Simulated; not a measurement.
# LiCs2O6Ga, a composed functional: a self-consistent calculation at fixed positions

Program: an electronic-structure code (development build), plane waves with its own PAW datasets. The cell is a known structure type with other elements put in, at an estimated volume. It was generated, and needn't be a real material.

## Input

Lengths are in Å, energies in eV and positions fractional. Keys for the starting density, mixing and convergence are left out.

```yaml
crystal:
  lattice:
    - [3.068751, 5.31523, 0.0]
    - [-3.068751, 5.31523, 0.0]
    - [0.0, 0.0, 4.995253]
  atoms:
    - { symbol: Li, position: [0.0, 0.0, 0.5] }
    - { symbol: Cs, position: [0.3333, 0.3333, 0.2699] }
    - { symbol: Cs, position: [0.6666, 0.6667, 0.7301] }
    - { symbol: O, position: [0.1388, 0.1392, 0.7618] }
    - { symbol: O, position: [0.722, 0.1388, 0.7618] }
    - { symbol: O, position: [0.1392, 0.722, 0.7618] }
    - { symbol: O, position: [0.278, 0.8608, 0.2382] }
    - { symbol: O, position: [0.8608, 0.8612, 0.2382] }
    - { symbol: O, position: [0.8612, 0.278, 0.2382] }
    - { symbol: Ga, position: [0.0, 0.0, 0.0] }
kpoints:
  mp_grid: { grid: [4, 4, 4], shift: [0.0, 0.0, 0.0] }
magnetization:
  spin_polarized: false
scf:
  occupations: { method: fermi_dirac, width: 0.0105 }
  lower_state_search: "off"
hamiltonian:
  pseudopotentials: { kind: paw }
  xc: { exchange: pbe, correlation: lyp }
basis:
  ecutwfc: 420
```

## Result

- Free energy: -18719.4243 eV per cell, -1871.9424 eV per atom (its zero depends on the PAW datasets)
- Energy extrapolated to zero smearing: -18719.4191 eV per cell
- Valence electrons: 70
- k-points at the start of the run: 24
- Spin: not polarised

Electrons near each atom are the smooth valence density's integral over a sphere (radii in Å: Li 1.40, Cs 1.40, O 0.95, Ga 1.40). The spheres may overlap, only waves up to 11 Å⁻¹ are summed, and the values aren't ionic charges.

| Atom | Electrons |
|---|---|
| Li 1 | 4.23 |
| Cs 2 | 6.70 |
| Cs 3 | 6.70 |
| O 4 | 5.43 |
| O 5 | 5.43 |
| O 6 | 5.43 |
| O 7 | 5.43 |
| O 8 | 5.43 |
| O 9 | 5.43 |
| Ga 10 | 13.76 |

Long-wave Fourier components of the smooth valence density, as its integral over the cell times exp(-iG·r), in electrons:

| h k l | d, Å | Re | Im |
|---|---|---|---|
| 0 1 0 | 5.315 | 19.7 | 0.00 |
| 1 0 0 | 5.315 | 19.7 | 0.00 |
| 1 1 0 | 5.315 | 19.7 | 0.00 |
| 0 0 1 | 4.995 | 9.49 | 0.00 |
| 0 1 1 | 3.640 | 7.28 | 0.00 |
| 0 1 -1 | 3.640 | 10.8 | 0.00 |
| 1 0 1 | 3.640 | 7.29 | 0.00 |
| 1 0 -1 | 3.640 | 10.8 | 0.00 |
| 1 1 1 | 3.640 | 10.8 | 0.00 |
| 1 1 -1 | 3.640 | 7.29 | 0.00 |
| 1 2 0 | 3.069 | 10.7 | 0.04 |
| 1 -1 0 | 3.069 | 10.7 | 0.04 |
| 2 1 0 | 3.069 | 10.7 | -0.04 |
| 0 2 0 | 2.658 | -2.44 | 0.00 |

This state isn't known to be the ground state.
